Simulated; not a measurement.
# Ba4O12N2H5, RPBE: a self-consistent calculation at fixed positions

Program: an electronic-structure code (development build), plane waves with its own PAW datasets. The cell is a crystal's, with a point defect. It was generated, and needn't be a real material.

## Input

Lengths are in Å, energies in eV and positions fractional. Keys for the starting density, mixing and convergence are left out.

```yaml
crystal:
  lattice:
    - [3.622113, 5.426208, 0.164244]
    - [-3.641064, 5.541569, 4.321291]
    - [-0.114219, 0.274782, 8.106643]
  atoms:
    - { symbol: Ba, position: [0.334566, 0.33038, 0.337757] }
    - { symbol: Ba, position: [0.333235, 0.334389, 0.833142] }
    - { symbol: Ba, position: [0.665868, 0.665929, 0.16429] }
    - { symbol: Ba, position: [0.670516, 0.667644, 0.667424] }
    - { symbol: O, position: [0.175604, 0.996191, 0.003224] }
    - { symbol: O, position: [0.183907, 0.99197, 0.503844] }
    - { symbol: O, position: [0.002789, 0.815379, 0.093606] }
    - { symbol: O, position: [0.998337, 0.818132, 0.591247] }
    - { symbol: O, position: [0.819851, 0.178696, 0.414305] }
    - { symbol: O, position: [0.816407, 0.179307, 0.912941] }
    - { symbol: "N", position: [0.99572, 0.997573, 0.007556] }
    - { symbol: "N", position: [0.000758, 0.000822, 0.495425] }
    - { symbol: O, position: [0.44831, 0.546708, 0.484075] }
    - { symbol: O, position: [0.44751, 0.552731, 0.974723] }
    - { symbol: O, position: [0.550596, 0.003001, 0.249444] }
    - { symbol: O, position: [0.551377, 0.002228, 0.74822] }
    - { symbol: O, position: [0.998711, 0.453571, 0.020516] }
    - { symbol: O, position: [0.00707, 0.447547, 0.524887] }
    - { symbol: H, position: [0.306717, 0.698302, 0.401058] }
    - { symbol: H, position: [0.692107, 0.992739, 0.252951] }
    - { symbol: H, position: [0.688194, 0.000378, 0.753498] }
    - { symbol: H, position: [0.991619, 0.311588, 0.094267] }
    - { symbol: H, position: [0.997679, 0.308486, 0.597072] }
kpoints:
  mp_grid: { grid: [3, 3, 3], shift: [0.5, 0.5, 0.0] }
magnetization:
  spin_polarized: false
scf:
  occupations: { method: gaussian, width: 0.0618 }
  lower_state_search: "off"
hamiltonian:
  pseudopotentials: { kind: paw }
  xc: rpbe
basis:
  ecutwfc: 420
```

## Result

- Free energy: -31519.0409 eV per cell, -1370.3931 eV per atom (its zero depends on the PAW datasets)
- Energy extrapolated to zero smearing: -31519.0211 eV per cell
- Valence electrons: 127
- k-points at the start of the run: 14
- Spin: not polarised

Electrons near each atom are the smooth valence density's integral over a sphere (radii in Å: Ba 1.40, O 0.95, N 1.02, H 0.66). The spheres may overlap, only waves up to 11 Å⁻¹ are summed, and the values aren't ionic charges.

| Atom | Electrons |
|---|---|
| Ba 1 | 7.39 |
| Ba 2 | 7.40 |
| Ba 3 | 7.38 |
| Ba 4 | 7.39 |
| O 5 | 6.23 |
| O 6 | 6.20 |
| O 7 | 6.23 |
| O 8 | 6.18 |
| O 9 | 5.92 |
| O 10 | 5.91 |
| N 11 | 7.29 |
| N 12 | 7.18 |
| O 13 | 5.76 |
| O 14 | 5.44 |
| O 15 | 5.87 |
| O 16 | 5.89 |
| O 17 | 5.83 |
| O 18 | 5.85 |
| H 19 | 0.87 |
| H 20 | 1.27 |
| H 21 | 1.30 |
| H 22 | 1.16 |
| H 23 | 1.19 |

Long-wave Fourier components of the smooth valence density, as its integral over the cell times exp(-iG·r), in electrons:

| h k l | d, Å | Re | Im |
|---|---|---|---|
| 0 1 1 | 6.907 | 0.43 | -0.74 |
| 0 0 1 | 6.504 | -0.83 | -0.06 |
| 1 0 0 | 6.017 | 4.84 | 0.75 |
| 0 1 0 | 5.972 | 4.77 | -0.36 |
| 1 1 0 | 5.405 | 4.09 | 1.27 |
| 1 1 1 | 5.187 | -0.40 | -1.01 |
| 1 0 -1 | 4.924 | 0.77 | 1.42 |
| 1 -1 -1 | 4.083 | 0.33 | -0.76 |
| 0 1 2 | 4.043 | 24.1 | -0.45 |
| 1 0 1 | 4.040 | 0.12 | 0.76 |
| 1 2 1 | 3.803 | 0.99 | -0.06 |
| 0 2 1 | 3.667 | 0.05 | -0.14 |
| 1 -1 0 | 3.602 | 13.8 | 4.47 |
| 1 1 -1 | 3.567 | -0.14 | 0.38 |

This state isn't known to be the ground state.
